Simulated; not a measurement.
# Ni2SnMn, ωPBEh: a self-consistent calculation at fixed positions

Program: an electronic-structure code (development build), plane waves with its own PAW datasets. The cell is strained, with displaced atoms. It was generated, and needn't be a real material.

## Input

Lengths are in Å, energies in eV and positions fractional. Keys for the starting density, mixing and convergence are left out.

```yaml
crystal:
  lattice:
    - [0.001126, 3.089054, 3.074781]
    - [3.079609, 0.004077, 3.07183]
    - [3.074929, 3.081423, 0.008757]
  atoms:
    - { symbol: Ni, position: [0.246902, 0.264623, 0.240218], spin: 2.0 }
    - { symbol: Ni, position: [0.66866, 0.774121, 0.78998], spin: 2.0 }
    - { symbol: Sn, position: [0.525711, 0.601348, 0.504003] }
    - { symbol: Mn, position: [0.942059, 0.057081, 0.975236], spin: 4.5 }
kpoints:
  mp_grid: { grid: [3, 3, 3], shift: [0, 0, 0] }
magnetization:
  spin_polarized: true
scf:
  occupations: { method: fermi_dirac }
  lower_state_search: full
hamiltonian:
  pseudopotentials: { kind: paw }
  xc: wpbeh
basis:
  ecutwfc: 420
```

## Result

The hybrid ran on the mesh above. Its free energy and density were then corrected to a 5×5×5 mesh, by adding the change that a PBE run showed between the two meshes.

- Free energy: -21600.1595 eV per cell, -5400.0399 eV per atom (its zero depends on the PAW datasets)
- Valence electrons: 65
- Spin: collinear
- Total spin moment of the cell: about 5.7 μB

Electrons near each atom are the smooth valence density's integral over a sphere (radii in Å: Ni 1.38, Sn 1.40, Mn 1.40). The spheres may overlap, only waves up to 11 Å⁻¹ are summed, and the values aren't ionic charges. The spin moments are the program's own, from other spheres that don't overlap.

| Atom | Electrons | Spin moment, μB |
|---|---|---|
| Ni 1 | 17.82 | 0.72 |
| Ni 2 | 17.97 | 0.66 |
| Sn 3 | 12.73 | 0.00 |
| Mn 4 | 14.27 | 4.08 |

Long-wave Fourier components of the smooth valence density, as its integral over the cell times exp(-iG·r), in electrons:

| h k l | d, Å | Re | Im |
|---|---|---|---|
| 1 1 1 | 3.558 | 6.63 | 8.70 |
| 1 0 0 | 3.556 | -5.53 | 3.65 |
| 0 1 0 | 3.551 | 4.00 | 1.45 |
| 0 0 1 | 3.544 | 6.44 | 1.57 |
| 1 0 1 | 3.083 | -9.89 | -0.99 |
| 0 1 1 | 3.077 | -9.72 | -1.43 |
| 1 1 0 | 3.069 | -10.4 | -9.81 |
| 2 1 1 | 2.179 | 30.5 | 5.88 |
| 1 -1 0 | 2.179 | 31.2 | 16.2 |
| 1 1 2 | 2.177 | 33.8 | -2.78 |
| 1 2 1 | 2.175 | 30.9 | -8.90 |
| 0 1 -1 | 2.171 | 34.0 | -7.88 |
| 1 0 -1 | 2.171 | 32.9 | 8.16 |
| 2 0 1 | 1.860 | 5.90 | 9.76 |

This state isn't known to be the ground state.
